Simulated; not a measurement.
# IO6ReBa2, PBE: a self-consistent calculation at fixed positions

Program: an electronic-structure code (development build), plane waves with its own PAW datasets. The cell is a known structure type with other elements put in, then strained and with its atoms displaced. It was generated, and needn't be a real material.

## Input

Lengths are in Å, energies in eV and positions fractional. Keys for the starting density, mixing and convergence are left out.

```yaml
crystal:
  lattice:
    - [-0.054218, 4.48858, 4.380353]
    - [4.147026, 0.016326, 4.309809]
    - [4.20826, 4.47927, -0.044909]
  atoms:
    - { symbol: I, position: [0.500433, 0.501899, 0.501024] }
    - { symbol: O, position: [0.755042, 0.254692, 0.243752] }
    - { symbol: O, position: [0.252547, 0.752167, 0.246743] }
    - { symbol: O, position: [0.247732, 0.753409, 0.754222] }
    - { symbol: O, position: [0.75042, 0.247623, 0.745896] }
    - { symbol: O, position: [0.250578, 0.246881, 0.752312] }
    - { symbol: O, position: [0.751489, 0.746187, 0.255071] }
    - { symbol: Re, position: [0.997422, 0.005367, 0.001198] }
    - { symbol: Ba, position: [0.253905, 0.245331, 0.251241] }
    - { symbol: Ba, position: [0.747033, 0.757204, 0.745253] }
kpoints:
  mp_grid: { grid: [4, 4, 4], shift: [0.0, 0.5, 0.5] }
magnetization:
  spin_polarized: false
scf:
  occupations: { method: fermi_dirac }
  lower_state_search: "off"
hamiltonian:
  pseudopotentials: { kind: paw }
  xc: pbe
basis:
  ecutwfc: 420
```

## Result

- Free energy: -33683.1711 eV per cell, -3368.3171 eV per atom (its zero depends on the PAW datasets)
- Energy extrapolated to zero smearing: -33683.0551 eV per cell
- Valence electrons: 88
- k-points at the start of the run: 32
- Spin: not polarised

Electrons near each atom are the smooth valence density's integral over a sphere (radii in Å: I 1.40, O 0.95, Re 1.40, Ba 1.40). The spheres may overlap, only waves up to 11 Å⁻¹ are summed, and the values aren't ionic charges.

| Atom | Electrons |
|---|---|
| I 1 | 15.03 |
| O 2 | 5.63 |
| O 3 | 5.56 |
| O 4 | 5.62 |
| O 5 | 5.56 |
| O 6 | 5.58 |
| O 7 | 5.58 |
| Re 8 | 13.41 |
| Ba 9 | 7.31 |
| Ba 10 | 7.31 |

Long-wave Fourier components of the smooth valence density, as its integral over the cell times exp(-iG·r), in electrons:

| h k l | d, Å | Re | Im |
|---|---|---|---|
| 1 0 0 | 5.070 | -1.84 | 0.21 |
| 0 0 1 | 5.056 | -1.78 | 0.00 |
| 1 1 1 | 4.983 | -1.83 | -0.02 |
| 0 1 0 | 4.959 | -1.21 | -0.22 |
| 1 0 1 | 4.476 | 22.7 | -0.61 |
| 1 1 0 | 4.366 | 22.7 | -0.86 |
| 0 1 1 | 4.204 | 22.6 | -0.26 |
| 2 1 1 | 3.135 | 16.7 | -0.58 |
| 0 1 -1 | 3.116 | 16.6 | -0.92 |
| 1 0 -1 | 3.070 | 16.4 | -0.17 |
| 1 1 2 | 3.067 | 16.3 | -0.90 |
| 1 -1 0 | 3.061 | 16.2 | 0.23 |
| 1 2 1 | 2.988 | 15.7 | -0.36 |
| 2 0 1 | 2.687 | -1.10 | 0.28 |

This state isn't known to be the ground state.
